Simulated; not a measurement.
# O2La2Si2, a composed functional: a self-consistent calculation at fixed positions

Program: an electronic-structure code (development build), plane waves with its own PAW datasets. The cell is a known structure type with other elements put in, at an estimated volume. It was generated, and needn't be a real material.

## Input

Lengths are in Å, energies in eV and positions fractional. Keys for the starting density, mixing and convergence are left out.

```yaml
crystal:
  lattice:
    - [4.061185, 0.0, 0.0]
    - [0.0, 4.054089, 0.0]
    - [1.62678, 0.0, 6.750733]
  atoms:
    - { symbol: O, position: [0.937, 0.25, 0.227] }
    - { symbol: O, position: [0.063, 0.75, 0.773] }
    - { symbol: La, position: [0.491, 0.25, 0.829] }
    - { symbol: La, position: [0.509, 0.75, 0.171] }
    - { symbol: Si, position: [0.668, 0.25, 0.386] }
    - { symbol: Si, position: [0.332, 0.75, 0.614] }
kpoints:
  mp_grid: { grid: [3, 3, 2], shift: [0, 0, 0] }
magnetization:
  spin_polarized: false
scf:
  occupations: { method: fermi_dirac }
hamiltonian:
  pseudopotentials: { kind: paw }
  xc:
    exchange: pbe
    correlation: pbe
    exx: { coeff: 0.142, omega: 0.139 }
basis:
  ecutwfc: 420
```

## Result

The hybrid ran on the mesh above. Its free energy and density were then corrected to a 5×5×3 mesh, by adding the change that a PBE run showed between the two meshes.

- Free energy: -14906.9930 eV per cell, -2484.4988 eV per atom (its zero depends on the PAW datasets)
- Valence electrons: 42
- k-points at the start of the run: 8
- Spin: not polarised

Electrons near each atom are the smooth valence density's integral over a sphere (radii in Å: O 0.95, La 1.40, Si 1.40). The spheres may overlap, only waves up to 11 Å⁻¹ are summed, and the values aren't ionic charges.

| Atom | Electrons |
|---|---|
| O 1 | 6.00 |
| O 2 | 6.00 |
| La 3 | 8.49 |
| La 4 | 8.49 |
| Si 5 | 5.91 |
| Si 6 | 5.91 |

Long-wave Fourier components of the smooth valence density, as its integral over the cell times exp(-iG·r), in electrons:

| h k l | d, Å | Re | Im |
|---|---|---|---|
| 0 0 1 | 6.751 | 5.10 | 0.00 |
| 1 0 0 | 3.948 | -4.72 | 0.00 |
| 1 0 1 | 3.820 | 3.69 | 0.00 |
| 0 1 1 | 3.475 | -2.99 | 0.00 |
| 0 1 -1 | 3.475 | 2.99 | 0.00 |
| 0 0 2 | 3.375 | -13.9 | 0.00 |
| 1 0 -1 | 3.106 | -7.17 | 0.00 |
| 1 0 2 | 2.926 | -3.92 | 0.00 |
| 1 1 0 | 2.829 | 4.42 | 0.00 |
| 1 -1 0 | 2.829 | -4.42 | 0.00 |
| 1 1 1 | 2.780 | -14.2 | 0.00 |
| 1 -1 1 | 2.780 | 14.2 | 0.00 |
| 0 1 2 | 2.594 | 3.84 | 0.00 |
| 0 1 -2 | 2.594 | -3.84 | 0.00 |

This state isn't known to be the ground state.
